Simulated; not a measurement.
# Ir4Si4Hg2, HSE06: a self-consistent calculation at fixed positions

Program: an electronic-structure code (development build), plane waves with its own PAW datasets. The cell is a known structure type with other elements put in, at an estimated volume. It was generated, and needn't be a real material.

## Input

Lengths are in Å, energies in eV and positions fractional. Keys for the starting density, mixing and convergence are left out.

```yaml
crystal:
  lattice:
    - [0.0, 4.952647, 3.178376]
    - [0.0, -4.952647, 3.178376]
    - [5.621168, 0.0, -3.178376]
  atoms:
    - { symbol: Ir, position: [0.74566, 0.49566, 0.99132] }
    - { symbol: Ir, position: [0.00434, 0.75434, 0.50868] }
    - { symbol: Ir, position: [0.25434, 0.50434, 0.00868] }
    - { symbol: Ir, position: [0.99566, 0.24566, 0.49132] }
    - { symbol: Si, position: [0.697, 0.803, 0.25] }
    - { symbol: Si, position: [0.053, 0.447, 0.25] }
    - { symbol: Si, position: [0.303, 0.197, 0.75] }
    - { symbol: Si, position: [0.947, 0.553, 0.75] }
    - { symbol: Hg, position: [0.375, 0.125, 0.25] }
    - { symbol: Hg, position: [0.625, 0.875, 0.75] }
kpoints:
  mp_grid: { grid: [2, 2, 2], shift: [0, 0, 0] }
magnetization:
  spin_polarized: false
scf:
  occupations: { method: gaussian, width: 0.2238 }
hamiltonian:
  pseudopotentials: { kind: paw }
  xc: hse06
basis:
  ecutwfc: 420
```

## Result

The hybrid ran on the mesh above. Its free energy and density were then corrected to a 4×4×3 mesh, by adding the change that a PBE run showed between the two meshes.

- Free energy: -77928.0313 eV per cell, -7792.8031 eV per atom (its zero depends on the PAW datasets)
- Valence electrons: 124
- k-points at the start of the run: 5
- Spin: not polarised

Electrons near each atom are the smooth valence density's integral over a sphere (radii in Å: Ir 1.40, Si 1.40, Hg 1.40). The spheres may overlap, only waves up to 11 Å⁻¹ are summed, and the values aren't ionic charges.

| Atom | Electrons |
|---|---|
| Ir 1 | 16.56 |
| Ir 2 | 16.56 |
| Ir 3 | 16.56 |
| Ir 4 | 16.56 |
| Si 5 | 4.45 |
| Si 6 | 4.45 |
| Si 7 | 4.45 |
| Si 8 | 4.45 |
| Hg 9 | 18.48 |
| Hg 10 | 18.48 |

Long-wave Fourier components of the smooth valence density, as its integral over the cell times exp(-iG·r), in electrons:

| h k l | d, Å | Re | Im |
|---|---|---|---|
| 0 1 0 | 4.831 | -6.34 | 0.00 |
| 0 1 -1 | 4.831 | -6.33 | 0.00 |
| 1 0 0 | 4.831 | 6.34 | 0.00 |
| 1 0 -1 | 4.831 | -6.33 | 0.00 |
| 1 -1 1 | 3.716 | -22.2 | 0.00 |
| 1 -1 -1 | 3.716 | 22.2 | 0.00 |
| 0 1 1 | 3.069 | -38.7 | 0.00 |
| 1 0 1 | 3.069 | -38.7 | 0.00 |
| 0 1 -2 | 3.069 | -38.7 | 0.00 |
| 1 0 -2 | 3.069 | 38.7 | 0.00 |
| 1 -2 0 | 2.835 | 0.89 | 0.00 |
| 1 -2 1 | 2.835 | -0.88 | 0.00 |
| 2 -1 0 | 2.835 | -0.89 | 0.00 |
| 2 -1 -1 | 2.835 | -0.88 | 0.00 |

This state isn't known to be the ground state.
